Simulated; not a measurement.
# Sn2NdIr2, r2SCAN: a self-consistent calculation at fixed positions

Program: an electronic-structure code (development build), plane waves with its own PAW datasets. The cell is a known structure type with other elements put in, at an estimated volume. It was generated, and needn't be a real material.

## Input

Lengths are in Å, energies in eV and positions fractional. Keys for the starting density, mixing and convergence are left out.

```yaml
crystal:
  lattice:
    - [0.0, 4.514058, 0.0]
    - [4.514058, 0.0, 0.0]
    - [2.257029, 2.257029, -5.178221]
  atoms:
    - { symbol: Sn, position: [0.38, 0.38, 0.24] }
    - { symbol: Sn, position: [0.62, 0.62, 0.76] }
    - { symbol: Nd, position: [0.0, 0.0, 0.0] }
    - { symbol: Ir, position: [0.75, 0.25, 0.5] }
    - { symbol: Ir, position: [0.25, 0.75, 0.5] }
kpoints:
  mp_grid: { grid: [4, 4, 4], shift: [0.0, 0.0, 0.5] }
magnetization:
  spin_polarized: false
scf:
  occupations: { method: fermi_dirac }
  lower_state_search: standard
hamiltonian:
  pseudopotentials: { kind: paw }
  xc: r2scan
basis:
  ecutwfc: 500
```

## Result

- Free energy: -43319.2101 eV per cell, -8663.8420 eV per atom (its zero depends on the PAW datasets)
- Energy extrapolated to zero smearing: -43319.0209 eV per cell
- Valence electrons: 76
- k-points at the start of the run: 32 (the crystal's symmetry wasn't imposed)
- Spin: not polarised

Electrons near each atom are the smooth valence density's integral over a sphere (radii in Å: Sn 1.40, Nd 1.40, Ir 1.40). The spheres may overlap, only waves up to 11 Å⁻¹ are summed, and the values aren't ionic charges.

| Atom | Electrons |
|---|---|
| Sn 1 | 12.70 |
| Sn 2 | 12.70 |
| Nd 3 | 11.45 |
| Ir 4 | 16.00 |
| Ir 5 | 16.00 |

Long-wave Fourier components of the smooth valence density, as its integral over the cell times exp(-iG·r), in electrons:

| h k l | d, Å | Re | Im |
|---|---|---|---|
| 0 0 1 | 5.178 | -16.4 | 0.00 |
| 0 1 0 | 4.138 | -5.92 | 0.00 |
| 0 1 1 | 4.138 | -5.92 | 0.00 |
| 1 0 0 | 4.138 | -5.91 | 0.00 |
| 1 0 1 | 4.138 | -5.91 | 0.00 |
| 1 1 1 | 3.192 | 2.92 | 0.00 |
| 1 -1 0 | 3.192 | 2.92 | 0.00 |
| 0 1 2 | 2.742 | 15.3 | 0.00 |
| 0 1 -1 | 2.742 | 15.3 | 0.00 |
| 1 0 2 | 2.742 | 15.3 | 0.00 |
| 1 0 -1 | 2.742 | 15.3 | 0.00 |
| 1 1 0 | 2.717 | 24.6 | 0.00 |
| 1 1 2 | 2.717 | 24.6 | 0.00 |
| 1 -1 1 | 2.717 | 24.6 | 0.00 |

This state isn't known to be the ground state.
